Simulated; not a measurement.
# O6TaYBa2, r2SCAN: a self-consistent calculation at fixed positions

Program: an electronic-structure code (development build), plane waves with its own PAW datasets. The cell is strained, with displaced atoms. It was generated, and needn't be a real material.

## Input

Lengths are in Å, energies in eV and positions fractional. Keys for the starting density, mixing and convergence are left out.

```yaml
crystal:
  lattice:
    - [-0.001728, 6.075676, -0.030714]
    - [6.038444, -0.001728, -0.052929]
    - [3.055895, 3.058756, -4.323188]
  atoms:
    - { symbol: O, position: [0.281338, 0.253701, 0.992951] }
    - { symbol: O, position: [0.245784, 0.710987, 0.006293] }
    - { symbol: O, position: [0.705232, 0.744189, 0.012246] }
    - { symbol: O, position: [0.76777, 0.281394, 0.988513] }
    - { symbol: Ta, position: [0.502331, 0.500188, 0.999656] }
    - { symbol: O, position: [0.273093, 0.263372, 0.467596] }
    - { symbol: O, position: [0.743271, 0.750061, 0.521981] }
    - { symbol: "Y", position: [0.991178, 0.999343, 0.009901] }
    - { symbol: Ba, position: [0.752534, 0.255864, 0.489467] }
    - { symbol: Ba, position: [0.230201, 0.760212, 0.517717] }
kpoints:
  mp_grid: { grid: [4, 4, 4], shift: [0.0, 0.5, 0.5] }
magnetization:
  spin_polarized: false
scf:
  occupations: { method: fermi_dirac }
  lower_state_search: "off"
hamiltonian:
  pseudopotentials: { kind: paw }
  xc: r2scan
basis:
  ecutwfc: 500
```

## Result

- Free energy: -29163.3665 eV per cell, -2916.3366 eV per atom (its zero depends on the PAW datasets)
- Energy extrapolated to zero smearing: -29163.3665 eV per cell
- Valence electrons: 80
- k-points at the start of the run: 32
- Spin: not polarised

Electrons near each atom are the smooth valence density's integral over a sphere (radii in Å: O 0.95, Ta 1.40, Y 1.40, Ba 1.40). The spheres may overlap, only waves up to 11 Å⁻¹ are summed, and the values aren't ionic charges.

| Atom | Electrons |
|---|---|
| O 1 | 5.73 |
| O 2 | 5.73 |
| O 3 | 5.75 |
| O 4 | 5.74 |
| Ta 5 | 11.63 |
| O 6 | 5.73 |
| O 7 | 5.74 |
| Y 8 | 9.06 |
| Ba 9 | 7.33 |
| Ba 10 | 7.33 |

Long-wave Fourier components of the smooth valence density, as the integral over the cell of the density times exp(-iG·r), in electrons:

| h k l | d, Å | Re | Im |
|---|---|---|---|
| 1 0 1 | 4.979 | -4.07 | 0.03 |
| 0 1 1 | 4.975 | -5.87 | -0.45 |
| 1 0 0 | 4.931 | -3.64 | 0.51 |
| 0 1 0 | 4.894 | -4.67 | -0.02 |
| 1 -1 0 | 4.284 | 15.5 | 0.08 |
| 1 1 1 | 4.281 | 15.4 | -0.96 |
| 0 0 1 | 4.281 | 15.7 | -0.53 |
| 1 1 2 | 3.057 | 9.74 | -0.49 |
| 2 0 1 | 3.038 | 10.3 | 0.10 |
| 1 -1 -1 | 3.036 | 9.30 | 3.00 |
| 1 -1 1 | 3.020 | 9.57 | 0.85 |
| 0 2 1 | 3.019 | 9.98 | -2.14 |
| 1 1 0 | 2.998 | 9.36 | 0.50 |
| 2 1 2 | 2.599 | 3.05 | 0.30 |

This state isn't known to be the ground state.
